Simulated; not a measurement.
# CoO3Ba, PBE0: a self-consistent calculation at fixed positions

Program: an electronic-structure code (development build), plane waves with its own PAW datasets. The cell is a known structure type with other elements put in, at an estimated volume. It was generated, and needn't be a real material.

## Input

Lengths are in Å, energies in eV and positions fractional. Keys for the starting density, mixing and convergence are left out.

```yaml
crystal:
  lattice:
    - [3.97677206, 0.0, 0.0]
    - [0.0, 3.97677206, 0.0]
    - [0.0, 0.0, 4.01014833]
  atoms:
    - { symbol: Co, position: [0.5, 0.5, 0.51], spin: 3.0 }
    - { symbol: O, position: [0.5, 0.0, 0.479] }
    - { symbol: O, position: [0.0, 0.5, 0.479] }
    - { symbol: O, position: [0.5, 0.5, 0.978] }
    - { symbol: Ba, position: [0.0, 0.0, 0.0] }
kpoints:
  mp_grid: { grid: [5, 5, 5], shift: [0, 0, 0] }
magnetization:
  spin_polarized: true
scf:
  occupations: { method: fermi_dirac }
hamiltonian:
  pseudopotentials: { kind: paw }
  xc: pbe0
basis:
  ecutwfc: 420
```

## Result

- Free energy: -12779.8760 eV per cell, -2555.9752 eV per atom (its zero depends on the PAW datasets)
- Energy extrapolated to zero smearing: -12779.8711 eV per cell
- Valence electrons: 45
- k-points at the start of the run: 18
- Spin: collinear
- Total spin moment of the cell: about 3.0 μB

Electrons near each atom are the smooth valence density's integral over a sphere (radii in Å: Co 1.39, O 0.95, Ba 1.40). The spheres may overlap, only waves up to 11 Å⁻¹ are summed, and the values aren't ionic charges. The spin moments are the program's own, from other spheres that don't overlap.

| Atom | Electrons | Spin moment, μB |
|---|---|---|
| Co 1 | 16.86 | 2.69 |
| O 2 | 5.64 | -0.07 |
| O 3 | 5.64 | -0.07 |
| O 4 | 5.65 | 0.24 |
| Ba 5 | 7.40 | 0.01 |

Long-wave Fourier components of the smooth valence density, as the integral over the cell of the density times exp(-iG·r), in electrons:

| h k l | d, Å | Re | Im |
|---|---|---|---|
| 0 0 1 | 4.010 | -13.6 | 0.25 |
| 0 1 0 | 3.977 | -13.6 | 0.00 |
| 1 0 0 | 3.977 | -13.6 | 0.00 |
| 0 1 1 | 2.824 | 10.6 | -1.38 |
| 0 1 -1 | 2.824 | 10.6 | 1.38 |
| 1 0 1 | 2.824 | 10.6 | -1.38 |
| 1 0 -1 | 2.824 | 10.6 | 1.38 |
| 1 1 0 | 2.812 | 10.5 | 0.00 |
| 1 -1 0 | 2.812 | 10.5 | 0.00 |
| 1 1 1 | 2.302 | 1.95 | 2.13 |
| 1 1 -1 | 2.302 | 1.95 | -2.13 |
| 1 -1 1 | 2.302 | 1.95 | 2.13 |
| 1 -1 -1 | 2.302 | 1.95 | -2.13 |
| 0 0 2 | 2.005 | 19.1 | 1.20 |

This state isn't known to be the ground state. A hybrid can settle in a wrong state on a partly filled d or f shell, so these values are doubtful.
